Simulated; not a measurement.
# Ge2BaAl2, revPBE: a self-consistent calculation at fixed positions

Program: an electronic-structure code (development build), plane waves with its own PAW datasets. The cell is strained, with displaced atoms. It was generated, and needn't be a real material.

## Input

Lengths are in Å, energies in eV and positions fractional. Keys for the starting density, mixing and convergence are left out.

```yaml
crystal:
  lattice:
    - [0.013276, 4.144002, 0.002245]
    - [4.198895, 0.013276, -0.022086]
    - [2.141585, 2.075031, -6.646586]
  atoms:
    - { symbol: Ge, position: [0.361094, 0.27977, 0.321554] }
    - { symbol: Ge, position: [0.618539, 0.597123, 0.752636] }
    - { symbol: Ba, position: [0.032515, 0.02505, 0.982687] }
    - { symbol: Al, position: [0.719938, 0.259279, 0.522349] }
    - { symbol: Al, position: [0.288677, 0.754399, 0.496485] }
kpoints:
  mp_grid: { grid: [5, 5, 3], shift: [0.5, 0.0, 0.0] }
magnetization:
  spin_polarized: false
scf:
  occupations: { method: fermi_dirac }
  lower_state_search: "off"
hamiltonian:
  pseudopotentials: { kind: paw }
  xc: revpbe
basis:
  ecutwfc: 420
```

## Result

- Free energy: -15634.5597 eV per cell, -3126.9119 eV per atom (its zero depends on the PAW datasets)
- Energy extrapolated to zero smearing: -15634.5434 eV per cell
- Valence electrons: 44
- k-points at the start of the run: 38
- Spin: not polarised

Electrons near each atom are the smooth valence density's integral over a sphere (radii in Å: Ge 1.40, Ba 1.40, Al 1.40). The spheres may overlap, only waves up to 11 Å⁻¹ are summed, and the values aren't ionic charges.

| Atom | Electrons |
|---|---|
| Ge 1 | 13.34 |
| Ge 2 | 13.13 |
| Ba 3 | 7.41 |
| Al 4 | 2.25 |
| Al 5 | 2.37 |

Long-wave Fourier components of the smooth valence density, as its integral over the cell times exp(-iG·r), in electrons:

| h k l | d, Å | Re | Im |
|---|---|---|---|
| 0 0 1 | 6.636 | -2.00 | 2.40 |
| 0 1 1 | 4.015 | -10.3 | -2.71 |
| 0 1 0 | 3.991 | -6.23 | -5.46 |
| 1 0 0 | 3.957 | -11.0 | -2.05 |
| 1 0 1 | 3.954 | -6.90 | 1.60 |
| 0 0 2 | 3.318 | -11.4 | 9.13 |
| 0 1 2 | 3.062 | 20.0 | -1.04 |
| 0 1 -1 | 3.030 | 18.1 | 9.76 |
| 1 0 -1 | 3.026 | 19.6 | 3.84 |
| 1 0 2 | 3.023 | 20.1 | -7.08 |
| 1 1 1 | 2.959 | 21.2 | 3.51 |
| 1 -1 0 | 2.940 | 20.3 | -6.22 |
| 1 1 2 | 2.709 | -0.32 | -0.50 |
| 1 -1 -1 | 2.696 | 2.72 | -0.27 |

This state isn't known to be the ground state.
